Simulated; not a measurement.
# Y2Au2B2, r2SCAN: a self-consistent calculation at fixed positions

Program: an electronic-structure code (development build), plane waves with its own PAW datasets. The cell is a known structure type with other elements put in, then strained and with its atoms displaced. It was generated, and needn't be a real material.

## Input

Lengths are in Å, energies in eV and positions fractional. Keys for the starting density, mixing and convergence are left out.

```yaml
crystal:
  lattice:
    - [4.114545, -0.064709, 0.096976]
    - [-2.113313, 3.669184, -0.08848]
    - [0.156631, -0.074585, 6.671964]
  atoms:
    - { symbol: "Y", position: [0.02785, 0.011108, 0.496368] }
    - { symbol: Au, position: [0.661157, 0.32087, 0.242708] }
    - { symbol: Au, position: [0.658337, 0.297912, 0.77256] }
    - { symbol: "Y", position: [0.971217, 0.997836, 0.985183] }
    - { symbol: B, position: [0.352019, 0.616619, 0.295298] }
    - { symbol: B, position: [0.31658, 0.690191, 0.71815] }
kpoints:
  mp_grid: { grid: [5, 5, 3], shift: [0.0, 0.0, 0.0] }
magnetization:
  spin_polarized: false
scf:
  occupations: { method: methfessel_paxton, width: 0.0195 }
  lower_state_search: "off"
hamiltonian:
  pseudopotentials: { kind: paw }
  xc: r2scan
basis:
  ecutwfc: 500
```

## Result

- Free energy: -34360.9542 eV per cell, -5726.8257 eV per atom (its zero depends on the PAW datasets)
- Energy extrapolated to zero smearing: -34360.9542 eV per cell
- Valence electrons: 66
- k-points at the start of the run: 38
- Spin: not polarised

Electrons near each atom are the smooth valence density's integral over a sphere (radii in Å: Y 1.40, Au 1.40, B 1.15). The spheres may overlap, only waves up to 11 Å⁻¹ are summed, and the values aren't ionic charges.

| Atom | Electrons |
|---|---|
| Y 1 | 9.01 |
| Au 2 | 18.17 |
| Au 3 | 18.23 |
| Y 4 | 9.02 |
| B 5 | 2.55 |
| B 6 | 2.56 |

Long-wave Fourier components of the smooth valence density, as its integral over the cell times exp(-iG·r), in electrons:

| h k l | d, Å | Re | Im |
|---|---|---|---|
| 0 0 1 | 6.665 | 1.89 | 0.54 |
| 0 1 0 | 3.635 | 0.94 | -22.7 |
| 1 -1 0 | 3.625 | -4.70 | -18.4 |
| 1 0 0 | 3.532 | -3.77 | 19.5 |
| 0 0 2 | 3.333 | -16.1 | 4.04 |
| 1 -1 1 | 3.256 | -2.00 | -2.71 |
| 0 1 -1 | 3.220 | -0.42 | -4.95 |
| 0 1 1 | 3.163 | -0.22 | 0.29 |
| 1 0 1 | 3.160 | -0.61 | 5.06 |
| 1 -1 -1 | 3.118 | -0.52 | 0.69 |
| 1 0 -1 | 3.083 | -1.17 | 3.92 |
| 1 -1 2 | 2.519 | 21.1 | 14.2 |
| 0 1 -2 | 2.483 | 14.0 | 15.6 |
| 1 0 2 | 2.461 | 17.1 | -14.5 |

This state isn't known to be the ground state.
